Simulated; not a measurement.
# Ir5Th, PBE: a self-consistent calculation at fixed positions

Program: an electronic-structure code (development build), plane waves with its own PAW datasets. The cell is a known structure type with other elements put in, then strained and with its atoms displaced. It was generated, and needn't be a real material.

## Input

Lengths are in Å, energies in eV and positions fractional. Keys for the starting density, mixing and convergence are left out.

```yaml
crystal:
  lattice:
    - [2.923278, 4.76308, -0.035096]
    - [-2.688069, 4.627282, 0.053945]
    - [-0.071274, 0.008711, 4.300048]
  atoms:
    - { symbol: Ir, position: [0.453484, 0.55214, 0.452631] }
    - { symbol: Ir, position: [0.511907, 0.017898, 0.513275] }
    - { symbol: Ir, position: [0.936624, 0.522094, 0.504022] }
    - { symbol: Ir, position: [0.336841, 0.307575, 0.967554] }
    - { symbol: Ir, position: [0.645918, 0.691418, 0.991957] }
    - { symbol: Th, position: [0.01862, 0.969521, 0.010896] }
kpoints:
  mp_grid: { grid: [4, 4, 4], shift: [0.5, 0.0, 0.0] }
magnetization:
  spin_polarized: false
scf:
  occupations: { method: fermi_dirac }
  lower_state_search: "off"
hamiltonian:
  pseudopotentials: { kind: paw }
  xc: pbe
basis:
  ecutwfc: 420
```

## Result

- Free energy: -72911.7823 eV per cell, -12151.9637 eV per atom (its zero depends on the PAW datasets)
- Energy extrapolated to zero smearing: -72911.6780 eV per cell
- Valence electrons: 97
- k-points at the start of the run: 32
- Spin: not polarised

Electrons near each atom are the smooth valence density's integral over a sphere (radii in Å: Ir 1.40, Th 1.40). The spheres may overlap, only waves up to 11 Å⁻¹ are summed, and the values aren't ionic charges.

| Atom | Electrons |
|---|---|
| Ir 1 | 16.07 |
| Ir 2 | 16.19 |
| Ir 3 | 16.00 |
| Ir 4 | 16.07 |
| Ir 5 | 16.21 |
| Th 6 | 8.50 |

Long-wave Fourier components of the smooth valence density, as its integral over the cell times exp(-iG·r), in electrons:

| h k l | d, Å | Re | Im |
|---|---|---|---|
| 1 0 0 | 4.919 | -22.2 | 0.63 |
| 0 1 0 | 4.710 | -15.3 | 6.11 |
| 1 1 0 | 4.691 | -20.9 | -1.75 |
| 0 0 1 | 4.298 | -5.86 | 0.42 |
| 1 0 -1 | 3.279 | 2.75 | -3.67 |
| 0 1 1 | 3.223 | 9.03 | -0.23 |
| 1 0 1 | 3.196 | 3.19 | -2.39 |
| 1 1 1 | 3.177 | 1.34 | -5.53 |
| 1 1 -1 | 3.161 | 4.11 | 6.65 |
| 0 1 -1 | 3.128 | 3.47 | -4.75 |
| 1 -1 0 | 2.802 | 11.2 | 0.12 |
| 2 1 0 | 2.790 | 14.0 | -8.48 |
| 1 2 0 | 2.675 | 11.7 | 8.58 |
| 2 0 0 | 2.459 | 16.2 | 7.69 |

This state isn't known to be the ground state.
